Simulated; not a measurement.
# MgAlF4, a composed functional: a self-consistent calculation at fixed positions

Program: an electronic-structure code (development build), plane waves with its own PAW datasets. The cell is a crystal's, with a point defect. It was generated, and needn't be a real material.

## Input

Lengths are in Å, energies in eV and positions fractional. Keys for the starting density, mixing and convergence are left out.

```yaml
crystal:
  lattice:
    - [0.000431, -0.005338, 3.562666]
    - [3.644563, -3.02863, 1.786388]
    - [3.670477, 3.059901, -1.785504]
  atoms:
    - { symbol: Mg, position: [0.021586, 0.964263, 0.002471] }
    - { symbol: Al, position: [0.014063, 0.506733, 0.516426] }
    - { symbol: F, position: [0.966395, 0.256183, 0.252878] }
    - { symbol: F, position: [0.526234, 0.477128, 0.48732] }
    - { symbol: F, position: [0.731677, 0.776588, 0.218483] }
    - { symbol: F, position: [0.299817, 0.201326, 0.795351] }
kpoints:
  mp_grid: { grid: [6, 4, 4], shift: [0.0, 0.0, 0.5] }
magnetization:
  spin_polarized: false
scf:
  occupations: { method: fermi_dirac }
  lower_state_search: "off"
hamiltonian:
  pseudopotentials: { kind: paw }
  xc: { exchange: { rpbe: 0.67, b88: 0.33 }, correlation: pbe }
basis:
  ecutwfc: 420
```

## Result

- Free energy: -5713.6801 eV per cell, -952.2800 eV per atom (its zero depends on the PAW datasets)
- Energy extrapolated to zero smearing: -5713.6570 eV per cell
- Valence electrons: 41
- k-points at the start of the run: 48
- Spin: not polarised

Electrons near each atom are the smooth valence density's integral over a sphere (radii in Å: Mg 1.40, Al 1.40, F 0.96). The spheres may overlap, only waves up to 11 Å⁻¹ are summed, and the values aren't ionic charges.

| Atom | Electrons |
|---|---|
| Mg 1 | 8.99 |
| Al 2 | 4.37 |
| F 3 | 6.79 |
| F 4 | 6.84 |
| F 5 | 6.81 |
| F 6 | 6.78 |

Long-wave Fourier components of the smooth valence density, as its integral over the cell times exp(-iG·r), in electrons:

| h k l | d, Å | Re | Im |
|---|---|---|---|
| 0 0 1 | 4.697 | 3.48 | -7.02 |
| 0 1 0 | 4.657 | 3.11 | -5.25 |
| 0 1 1 | 3.657 | 19.7 | 3.39 |
| 1 1 0 | 3.203 | 1.95 | -4.69 |
| 1 0 -1 | 3.203 | -0.53 | 3.93 |
| 1 1 -1 | 3.078 | 4.59 | 2.32 |
| 1 0 0 | 3.070 | 5.14 | 1.33 |
| 0 1 -1 | 3.042 | 8.68 | 0.84 |
| 1 0 -2 | 2.360 | -5.18 | -0.27 |
| 1 1 1 | 2.357 | -5.01 | -0.37 |
| 1 2 0 | 2.350 | -5.65 | 0.66 |
| 0 0 2 | 2.349 | -1.99 | 1.41 |
| 1 -1 -1 | 2.346 | -4.79 | -1.33 |
| 0 2 0 | 2.329 | -2.69 | 3.24 |

This state isn't known to be the ground state.
